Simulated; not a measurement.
# S4K2In2, r2SCAN: a self-consistent calculation at fixed positions

Program: an electronic-structure code (development build), plane waves with its own PAW datasets. The cell is a known structure type with other elements put in, then strained and with its atoms displaced. It was generated, and needn't be a real material.

## Input

Lengths are in Å, energies in eV and positions fractional. Keys for the starting density, mixing and convergence are left out.

```yaml
crystal:
  lattice:
    - [1.677406, 2.866649, -0.009291]
    - [-1.686724, 2.872028, 0.000606]
    - [-0.047991, -0.024314, 16.385978]
  atoms:
    - { symbol: S, position: [0.333668, 0.340567, 0.153163] }
    - { symbol: S, position: [0.66196, 0.666312, 0.654627] }
    - { symbol: S, position: [0.338137, 0.319347, 0.348072] }
    - { symbol: S, position: [0.674243, 0.675232, 0.850734] }
    - { symbol: K, position: [0.998078, 0.993572, 0.998555] }
    - { symbol: K, position: [0.02913, 0.986011, 0.499738] }
    - { symbol: In, position: [0.020283, 0.980884, 0.252734] }
    - { symbol: In, position: [0.009444, 0.995834, 0.751978] }
kpoints:
  mp_grid: { grid: [6, 6, 2], shift: [0.5, 0.0, 0.0] }
magnetization:
  spin_polarized: false
scf:
  occupations: { method: gaussian, width: 0.0319 }
  lower_state_search: "off"
hamiltonian:
  pseudopotentials: { kind: paw }
  xc: r2scan
basis:
  ecutwfc: 500
```

## Result

- Free energy: -17936.0788 eV per cell, -2242.0099 eV per atom (its zero depends on the PAW datasets)
- Energy extrapolated to zero smearing: -17936.0788 eV per cell
- Valence electrons: 68
- k-points at the start of the run: 36
- Spin: not polarised

Electrons near each atom are the smooth valence density's integral over a sphere (radii in Å: S 1.32, K 1.40, In 1.40). The spheres may overlap, only waves up to 11 Å⁻¹ are summed, and the values aren't ionic charges.

| Atom | Electrons |
|---|---|
| S 1 | 5.52 |
| S 2 | 5.54 |
| S 3 | 5.58 |
| S 4 | 5.55 |
| K 5 | 7.89 |
| K 6 | 7.89 |
| In 7 | 11.71 |
| In 8 | 11.69 |

Long-wave Fourier components of the smooth valence density, as the integral over the cell of the density times exp(-iG·r), in electrons:

| h k l | d, Å | Re | Im |
|---|---|---|---|
| 0 0 1 | 16.386 | 0.07 | 0.04 |
| 0 0 2 | 8.193 | -15.0 | 1.01 |
| 0 0 3 | 5.462 | 0.24 | 0.25 |
| 0 0 4 | 4.096 | 18.4 | -0.29 |
| 0 0 5 | 3.277 | -0.58 | 0.22 |
| 0 1 0 | 2.906 | 19.5 | 1.72 |
| 1 0 0 | 2.898 | 19.2 | -2.13 |
| 1 1 0 | 2.869 | 19.1 | -0.42 |
| 0 1 1 | 2.863 | -6.66 | 0.08 |
| 0 1 -1 | 2.860 | 6.36 | -0.14 |
| 1 0 -1 | 2.857 | 7.71 | 0.89 |
| 1 0 1 | 2.851 | -7.36 | 1.23 |
| 1 1 -1 | 2.828 | -7.10 | 0.85 |
| 1 1 1 | 2.825 | 6.93 | 0.73 |

This state isn't known to be the ground state.
